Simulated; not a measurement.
# Ti2Sb2, r2SCAN: a self-consistent calculation at fixed positions

Program: an electronic-structure code (development build), plane waves with its own PAW datasets. The cell is a known structure type with other elements put in, at an estimated volume. It was generated, and needn't be a real material.

## Input

Lengths are in Å, energies in eV and positions fractional. Keys for the starting density, mixing and convergence are left out.

```yaml
crystal:
  lattice:
    - [5.52875066, 2.76437533, 2.76437533]
    - [2.76437533, 5.52875066, 2.76437533]
    - [2.76437533, 2.76437533, 5.52875066]
  atoms:
    - { symbol: Ti, position: [0.0, 0.0, 0.0], spin: 1.0 }
    - { symbol: Ti, position: [0.5, 0.5, 0.5], spin: -1.0 }
    - { symbol: Sb, position: [0.25, 0.25, 0.25] }
    - { symbol: Sb, position: [0.75, 0.75, 0.75] }
kpoints:
  mp_grid: { grid: [5, 5, 5], shift: [0.5, 0.5, 0.5] }
magnetization:
  spin_polarized: true
scf:
  occupations: { method: gaussian, width: 0.0211 }
hamiltonian:
  pseudopotentials: { kind: paw }
  xc: r2scan
basis:
  ecutwfc: 500
```

## Result

- Free energy: -18008.5876 eV per cell, -4502.1469 eV per atom (its zero depends on the PAW datasets)
- Energy extrapolated to zero smearing: -18008.5870 eV per cell
- Valence electrons: 54
- k-points at the start of the run: 19
- Spin: collinear
- Total spin moment of the cell: about 0.0 μB

Electrons near each atom are the smooth valence density's integral over a sphere (radii in Å: Ti 1.40, Sb 1.40). The spheres may overlap, only waves up to 11 Å⁻¹ are summed, and the values aren't ionic charges. The spin moments are the program's own, from other spheres that don't overlap.

| Atom | Electrons | Spin moment, μB |
|---|---|---|
| Ti 1 | 10.84 | 0.67 |
| Ti 2 | 10.84 | -0.67 |
| Sb 3 | 13.42 | 0.00 |
| Sb 4 | 13.42 | 0.00 |

Long-wave Fourier components of the smooth valence density, as the integral over the cell of the density times exp(-iG·r), in electrons:

| h k l | d, Å | Re | Im |
|---|---|---|---|
| 0 1 1 | 3.192 | -3.54 | 0.00 |
| 1 0 1 | 3.192 | -3.54 | 0.00 |
| 1 1 0 | 3.192 | -3.54 | 0.00 |
| 2 2 2 | 3.192 | -3.55 | 0.00 |
| 1 1 2 | 2.764 | 30.0 | 0.00 |
| 1 2 1 | 2.764 | 30.0 | 0.00 |
| 2 1 1 | 2.764 | 30.0 | 0.00 |
| 0 1 -1 | 1.955 | 20.7 | 0.00 |
| 1 0 -1 | 1.955 | 20.7 | 0.00 |
| 1 -1 0 | 1.955 | 20.7 | 0.00 |
| 2 3 3 | 1.955 | 20.7 | 0.00 |
| 3 2 3 | 1.955 | 20.7 | 0.00 |
| 3 3 2 | 1.955 | 20.7 | 0.00 |
| 1 2 3 | 1.667 | -1.67 | 0.00 |

This state isn't known to be the ground state.
